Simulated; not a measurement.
# CsCl4, r2SCAN: a self-consistent calculation at fixed positions

Program: an electronic-structure code (development build), plane waves with its own PAW datasets. The system is an isolated atom, molecule or cluster in a periodic box.

## Input

Lengths are in Å, energies in eV and positions fractional. Keys for the starting density, mixing and convergence are left out.

```yaml
crystal:
  lattice:
    - [14.726806, 0.0, 0.0]
    - [0.0, 14.726806, 0.0]
    - [0.0, 0.0, 14.726806]
  atoms:
    - { symbol: Cs, position: [0.5, 0.5, 0.5] }
    - { symbol: Cl, position: [0.73323217, 0.5, 0.5] }
    - { symbol: Cl, position: [0.5, 0.73323217, 0.5] }
    - { symbol: Cl, position: [0.26676783, 0.5, 0.5] }
    - { symbol: Cl, position: [0.5, 0.26676783, 0.5] }
kpoints:
  mp_grid: { grid: [1, 1, 1], shift: [0.0, 0.0, 0.0] }
magnetization:
  spin_polarized: false
scf:
  occupations: { method: fermi_dirac }
  lower_state_search: "off"
hamiltonian:
  pseudopotentials: { kind: paw }
  xc: r2scan
total_charge: 1
basis:
  ecutwfc: 500
```

## Result

- Free energy: -10010.8631 eV per cell, -2002.1726 eV per atom (its zero depends on the PAW datasets)
- Energy extrapolated to zero smearing: -10010.3498 eV per cell
- Valence electrons: 36
- k-points at the start of the run: 1
- Spin: not polarised

Electrons near each atom are the smooth valence density's integral over a sphere (radii in Å: Cs 1.40, Cl 1.28). The spheres may overlap, only waves up to 11 Å⁻¹ are summed, and the values aren't ionic charges.

| Atom | Electrons |
|---|---|
| Cs 1 | 6.66 |
| Cl 2 | 5.82 |
| Cl 3 | 5.82 |
| Cl 4 | 5.82 |
| Cl 5 | 5.82 |

Long-wave Fourier components of the smooth valence density, as its integral over the cell times exp(-iG·r), in electrons:

| h k l | d, Å | Re | Im |
|---|---|---|---|
| 0 0 1 | 14.727 | -34.8 | 0.00 |
| 0 1 0 | 14.727 | -22.8 | 0.00 |
| 1 0 0 | 14.727 | -22.8 | 0.00 |
| 0 1 1 | 10.413 | 22.1 | 0.00 |
| 0 1 -1 | 10.413 | 22.1 | 0.00 |
| 1 0 1 | 10.413 | 22.1 | 0.00 |
| 1 0 -1 | 10.413 | 22.1 | 0.00 |
| 1 1 0 | 10.413 | 10.4 | 0.00 |
| 1 -1 0 | 10.413 | 10.4 | 0.00 |
| 1 1 1 | 8.502 | -10.0 | 0.00 |
| 1 1 -1 | 8.502 | -10.0 | 0.00 |
| 1 -1 1 | 8.502 | -10.0 | 0.00 |
| 1 -1 -1 | 8.502 | -10.0 | 0.00 |
| 0 0 2 | 7.363 | 31.6 | 0.00 |

This state isn't known to be the ground state.
